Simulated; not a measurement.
# Au2In2Tb2, PBE: a self-consistent calculation at fixed positions

Program: an electronic-structure code (development build), plane waves with its own PAW datasets. The cell is a known structure type with other elements put in, at an estimated volume. It was generated, and needn't be a real material.

## Input

Lengths are in Å, energies in eV and positions fractional. Keys for the starting density, mixing and convergence are left out.

```yaml
crystal:
  lattice:
    - [0.0, 3.24523183, 3.24523183]
    - [3.24523183, 0.0, 3.24523183]
    - [6.49046366, 6.49046366, 0.0]
  atoms:
    - { symbol: Au, position: [0.25, 0.25, 0.125], spin: 0.0 }
    - { symbol: Au, position: [0.25, 0.25, 0.625], spin: 0.0 }
    - { symbol: In, position: [0.0, 0.0, 0.0], spin: 0.0 }
    - { symbol: In, position: [0.0, 0.0, 0.5], spin: 0.0 }
    - { symbol: Tb, position: [0.5, 0.5, 0.25], spin: 6.0 }
    - { symbol: Tb, position: [0.5, 0.5, 0.75], spin: 6.0 }
kpoints:
  mp_grid: { grid: [5, 5, 3], shift: [0.5, 0.5, 0.5] }
magnetization:
  spin_polarized: true
scf:
  occupations: { method: fermi_dirac }
hamiltonian:
  pseudopotentials: { kind: paw }
  xc: pbe
basis:
  ecutwfc: 420
```

## Result

- Free energy: -57384.9114 eV per cell, -9564.1519 eV per atom (its zero depends on the PAW datasets)
- Energy extrapolated to zero smearing: -57384.6691 eV per cell
- Valence electrons: 102
- k-points at the start of the run: 38 (the crystal's symmetry wasn't imposed)
- Spin: collinear
- Total spin moment of the cell: about 12.8 μB

Electrons near each atom are the smooth valence density's integral over a sphere (radii in Å: Au 1.40, In 1.40, Tb 1.40). The spheres may overlap, only waves up to 11 Å⁻¹ are summed, and the values aren't ionic charges. The spin moments are the program's own, from other spheres that don't overlap.

| Atom | Electrons | Spin moment, μB |
|---|---|---|
| Au 1 | 18.14 | 0.04 |
| Au 2 | 18.14 | 0.04 |
| In 3 | 11.65 | 0.05 |
| In 4 | 11.65 | 0.05 |
| Tb 5 | 16.88 | 5.96 |
| Tb 6 | 16.88 | 5.96 |

Long-wave Fourier components of the smooth valence density, as the integral over the cell of the density times exp(-iG·r), in electrons:

| h k l | d, Å | Re | Im |
|---|---|---|---|
| 0 0 2 | 3.747 | -8.82 | -27.6 |
| 0 1 0 | 3.747 | -8.82 | -27.6 |
| 1 0 0 | 3.747 | -8.82 | -27.6 |
| 1 1 2 | 3.747 | -8.83 | 27.6 |
| 0 1 2 | 3.245 | 15.6 | 0.00 |
| 1 0 2 | 3.245 | 15.6 | 0.00 |
| 1 1 0 | 3.245 | 15.6 | 0.00 |
| 1 0 -2 | 2.295 | 46.6 | 0.00 |
| 1 1 4 | 2.295 | 46.6 | 0.00 |
| 1 2 2 | 2.295 | 46.6 | 0.00 |
| 2 1 2 | 2.295 | 46.6 | 0.00 |
| 0 1 -2 | 2.295 | 46.6 | 0.00 |
| 1 -1 0 | 2.295 | 46.6 | 0.00 |
| 0 1 4 | 1.957 | -5.65 | 13.3 |

This state isn't known to be the ground state. An open f shell has many self-consistent states, and a run often ends in a higher one.
